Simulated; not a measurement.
# I4Tl2Ag2, PBE: a self-consistent calculation at fixed positions

Program: an electronic-structure code (development build), plane waves with its own PAW datasets. The cell is strained, with displaced atoms. It was generated, and needn't be a real material.

## Input

Lengths are in Å, energies in eV and positions fractional. Keys for the starting density, mixing and convergence are left out.

```yaml
crystal:
  lattice:
    - [-4.089636, 4.096898, 3.753614]
    - [4.089515, -4.090904, 3.746956]
    - [4.091082, 4.09235, -3.747087]
  atoms:
    - { symbol: I, position: [0.68801, 0.176382, 0.879215] }
    - { symbol: I, position: [0.171232, 0.318192, 0.493783] }
    - { symbol: I, position: [0.311931, 0.809125, 0.147934] }
    - { symbol: I, position: [0.794156, 0.656953, 0.440261] }
    - { symbol: Tl, position: [0.274022, 0.286179, 0.021408] }
    - { symbol: Tl, position: [0.764389, 0.801815, 0.010923] }
    - { symbol: Ag, position: [0.245302, 0.715573, 0.474624] }
    - { symbol: Ag, position: [0.745025, 0.245829, 0.48353] }
kpoints:
  mp_grid: { grid: [3, 3, 3], shift: [0.0, 0.0, 0.0] }
magnetization:
  spin_polarized: false
scf:
  occupations: { method: fermi_dirac }
  lower_state_search: "off"
hamiltonian:
  pseudopotentials: { kind: paw }
  xc: pbe
basis:
  ecutwfc: 420
```

## Result

- Free energy: -68123.8380 eV per cell, -8515.4797 eV per atom (its zero depends on the PAW datasets)
- Energy extrapolated to zero smearing: -68123.8380 eV per cell
- Valence electrons: 132
- k-points at the start of the run: 14
- Spin: not polarised

Electrons near each atom are the smooth valence density's integral over a sphere (radii in Å: I 1.40, Tl 1.40, Ag 1.40). The spheres may overlap, only waves up to 11 Å⁻¹ are summed, and the values aren't ionic charges.

| Atom | Electrons |
|---|---|
| I 1 | 15.10 |
| I 2 | 15.16 |
| I 3 | 15.15 |
| I 4 | 15.13 |
| Tl 5 | 11.17 |
| Tl 6 | 11.17 |
| Ag 7 | 18.08 |
| Ag 8 | 17.99 |

Long-wave Fourier components of the smooth valence density, as its integral over the cell times exp(-iG·r), in electrons:

| h k l | d, Å | Re | Im |
|---|---|---|---|
| 0 0 1 | 5.789 | -21.0 | -14.1 |
| 1 -1 0 | 5.787 | -23.2 | 8.18 |
| 1 0 0 | 5.536 | -0.80 | 1.31 |
| 1 0 -1 | 5.529 | -1.43 | 2.47 |
| 0 1 0 | 5.528 | -4.40 | -1.22 |
| 0 1 -1 | 5.527 | 1.57 | -3.16 |
| 1 -1 1 | 4.095 | 12.3 | -0.01 |
| 1 -1 -1 | 4.090 | 18.2 | -0.56 |
| 1 1 -1 | 3.750 | 2.69 | 6.95 |
| 1 0 1 | 3.293 | -26.6 | 0.36 |
| 2 -1 0 | 3.292 | 29.3 | 2.34 |
| 0 1 1 | 3.290 | 37.2 | 3.77 |
| 2 -1 -1 | 3.289 | -36.1 | 1.56 |
| 0 1 -2 | 3.289 | -23.1 | -3.22 |

This state isn't known to be the ground state.
